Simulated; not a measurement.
# Cl2Sc2, r2SCAN: a self-consistent calculation at fixed positions

Program: an electronic-structure code (development build), plane waves with its own PAW datasets. The cell matches entry 4343683 of the Crystallography Open Database, at 1.040 times its volume per atom.

## Input

Lengths are in Å, energies in eV and positions fractional. Keys for the starting density, mixing and convergence are left out.

```yaml
crystal:
  lattice:
    - [1.75957833, 1.0158943, 9.02165653]
    - [-1.75957833, 1.0158943, 9.02165653]
    - [0.0, -2.0317886, 9.02165653]
  atoms:
    - { symbol: Cl, position: [0.3914, 0.3914, 0.3914] }
    - { symbol: Cl, position: [0.6086, 0.6086, 0.6086] }
    - { symbol: Sc, position: [0.2137, 0.2137, 0.2137] }
    - { symbol: Sc, position: [0.7863, 0.7863, 0.7863] }
kpoints:
  mp_grid: { grid: [6, 6, 6], shift: [0.5, 0.5, 0.5] }
magnetization:
  spin_polarized: false
scf:
  occupations: { method: gaussian, width: 0.1761 }
  lower_state_search: "off"
hamiltonian:
  pseudopotentials: { kind: paw }
  xc: r2scan
basis:
  ecutwfc: 500
```

## Result

- Free energy: -6454.7740 eV per cell, -1613.6935 eV per atom (its zero depends on the PAW datasets)
- Energy extrapolated to zero smearing: -6454.7168 eV per cell
- Valence electrons: 36
- k-points at the start of the run: 28
- Spin: not polarised

Electrons near each atom are the smooth valence density's integral over a sphere (radii in Å: Cl 1.28, Sc 1.40). The spheres may overlap, only waves up to 11 Å⁻¹ are summed, and the values aren't ionic charges.

| Atom | Electrons |
|---|---|
| Cl 1 | 6.27 |
| Cl 2 | 6.27 |
| Sc 3 | 9.40 |
| Sc 4 | 9.40 |

Long-wave Fourier components of the smooth valence density, as its integral over the cell times exp(-iG·r), in electrons:

| h k l | d, Å | Re | Im |
|---|---|---|---|
| 1 1 1 | 9.022 | -6.90 | 0.00 |
| 2 2 2 | 4.511 | -8.97 | 0.00 |
| 0 0 1 | 3.029 | -2.64 | 0.00 |
| 0 1 0 | 3.029 | -2.64 | 0.00 |
| 1 0 0 | 3.029 | -2.64 | 0.00 |
| 3 3 3 | 3.007 | 3.97 | 0.00 |
| 1 1 0 | 2.973 | -9.69 | 0.00 |
| 0 1 1 | 2.973 | -9.69 | 0.00 |
| 1 0 1 | 2.973 | -9.69 | 0.00 |
| 1 2 1 | 2.779 | 1.43 | 0.00 |
| 2 1 1 | 2.779 | 1.43 | 0.00 |
| 1 1 2 | 2.779 | 1.43 | 0.00 |
| 2 2 1 | 2.656 | 15.8 | 0.00 |
| 1 2 2 | 2.656 | 15.8 | 0.00 |

This state isn't known to be the ground state.
